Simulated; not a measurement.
# ZnF6Rh, a composed functional: a self-consistent calculation at fixed positions

Program: an electronic-structure code (development build), plane waves with its own PAW datasets. The cell is a known structure type with other elements put in, then strained and with its atoms displaced. It was generated, and needn't be a real material.

## Input

Lengths are in Å, energies in eV and positions fractional. Keys for the starting density, mixing and convergence are left out.

```yaml
crystal:
  lattice:
    - [4.98377, -0.006658, -0.002481]
    - [-2.497651, 4.326133, -0.007226]
    - [-2.495995, 1.435641, 4.406069]
  atoms:
    - { symbol: Zn, position: [0.497975, 0.489979, 0.494448] }
    - { symbol: F, position: [0.410844, 0.975912, 0.249406] }
    - { symbol: F, position: [0.024371, 0.18696, 0.252402] }
    - { symbol: F, position: [0.814257, 0.585847, 0.253895] }
    - { symbol: F, position: [0.577638, 0.027799, 0.745116] }
    - { symbol: F, position: [0.981888, 0.807738, 0.752139] }
    - { symbol: F, position: [0.196039, 0.409469, 0.750461] }
    - { symbol: Rh, position: [0.998588, 0.00182, 0.002005] }
kpoints:
  mp_grid: { grid: [5, 5, 4], shift: [0.0, 0.0, 0.0] }
magnetization:
  spin_polarized: false
scf:
  occupations: { method: tetrahedron }
  lower_state_search: "off"
hamiltonian:
  pseudopotentials: { kind: paw }
  xc: { exchange: r2scan, correlation: pbe }
basis:
  ecutwfc: 500
```

## Result

- Free energy: -14595.9115 eV per cell, -1824.4889 eV per atom (its zero depends on the PAW datasets)
- Valence electrons: 71
- k-points at the start of the run: 51
- Spin: not polarised

Electrons near each atom are the smooth valence density's integral over a sphere (radii in Å: Zn 1.40, F 0.96, Rh 1.40). The spheres may overlap, only waves up to 11 Å⁻¹ are summed, and the values aren't ionic charges.

| Atom | Electrons |
|---|---|
| Zn 1 | 10.67 |
| F 2 | 6.74 |
| F 3 | 6.76 |
| F 4 | 6.75 |
| F 5 | 6.74 |
| F 6 | 6.72 |
| F 7 | 6.74 |
| Rh 8 | 17.26 |

Long-wave Fourier components of the smooth valence density, as its integral over the cell times exp(-iG·r), in electrons:

| h k l | d, Å | Re | Im |
|---|---|---|---|
| 0 0 1 | 4.408 | 3.13 | -0.47 |
| 0 1 0 | 4.114 | 9.53 | -0.96 |
| 1 -1 -1 | 4.107 | 9.13 | 1.19 |
| 1 0 0 | 4.097 | 9.27 | -0.78 |
| 1 -1 0 | 3.620 | 17.7 | -1.08 |
| 1 0 -1 | 3.617 | 17.3 | 0.36 |
| 0 1 1 | 3.612 | 17.8 | 0.59 |
| 0 1 -1 | 2.631 | 19.5 | 0.42 |
| 1 -1 -2 | 2.624 | 19.3 | -0.31 |
| 1 0 1 | 2.620 | 20.1 | -0.31 |
| 1 -2 -1 | 2.498 | 3.61 | -0.01 |
| 1 1 0 | 2.492 | 3.39 | 0.50 |
| 2 -1 -1 | 2.492 | 2.67 | -0.48 |
| 1 0 -2 | 2.257 | -3.59 | 0.63 |

This state isn't known to be the ground state.
